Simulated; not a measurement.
# Tm2Au2B2, PBE: a self-consistent calculation at fixed positions

Program: an electronic-structure code (development build), plane waves with its own PAW datasets. The cell is disordered. It was generated, and needn't be a real material.

## Input

Lengths are in Å, energies in eV and positions fractional. Keys for the starting density, mixing and convergence are left out.

```yaml
crystal:
  lattice:
    - [4.893264, 0.162366, 0.413675]
    - [-0.540677, 4.152757, -0.121289]
    - [-1.089115, 0.34474, 5.230504]
  atoms:
    - { symbol: Tm, position: [0.741058, 0.50258, 0.755443] }
    - { symbol: Tm, position: [0.198582, 0.509038, 0.378864] }
    - { symbol: Au, position: [0.017886, 0.013361, 0.041447] }
    - { symbol: Au, position: [0.611359, 0.077907, 0.334278] }
    - { symbol: B, position: [0.697418, 0.59739, 0.21691] }
    - { symbol: B, position: [0.06705, 0.989763, 0.633303] }
kpoints:
  mp_grid: { grid: [4, 4, 4], shift: [0.0, 0.5, 0.5] }
magnetization:
  spin_polarized: false
scf:
  occupations: { method: fermi_dirac }
  lower_state_search: "off"
hamiltonian:
  pseudopotentials: { kind: paw }
  xc: pbe
basis:
  ecutwfc: 420
```

## Result

- Free energy: -52431.6120 eV per cell, -8738.6020 eV per atom (its zero depends on the PAW datasets)
- Energy extrapolated to zero smearing: -52431.2650 eV per cell
- Valence electrons: 90
- k-points at the start of the run: 32
- Spin: not polarised

Electrons near each atom are the smooth valence density's integral over a sphere (radii in Å: Tm 1.40, Au 1.40, B 1.15). The spheres may overlap, only waves up to 11 Å⁻¹ are summed, and the values aren't ionic charges.

| Atom | Electrons |
|---|---|
| Tm 1 | 21.01 |
| Tm 2 | 21.11 |
| Au 3 | 18.03 |
| Au 4 | 18.04 |
| B 5 | 2.70 |
| B 6 | 2.49 |

Long-wave Fourier components of the smooth valence density, as its integral over the cell times exp(-iG·r), in electrons:

| h k l | d, Å | Re | Im |
|---|---|---|---|
| 0 0 1 | 5.309 | -7.41 | -12.5 |
| 1 0 0 | 4.858 | 10.0 | 10.4 |
| 0 1 0 | 4.164 | -9.00 | -5.43 |
| 1 0 -1 | 3.805 | 33.1 | 4.97 |
| 1 0 1 | 3.398 | -6.69 | 9.64 |
| 0 1 1 | 3.360 | 12.5 | -14.2 |
| 1 -1 0 | 3.315 | -2.12 | -0.65 |
| 0 1 -1 | 3.199 | 20.5 | 16.6 |
| 1 1 0 | 3.027 | 4.42 | 6.20 |
| 1 -1 -1 | 2.974 | -6.74 | -24.0 |
| 1 -1 1 | 2.675 | 44.4 | -0.75 |
| 1 1 -1 | 2.669 | -17.5 | -22.5 |
| 0 0 2 | 2.655 | -10.8 | 18.0 |
| 1 1 1 | 2.593 | 44.3 | -12.3 |

This state isn't known to be the ground state.
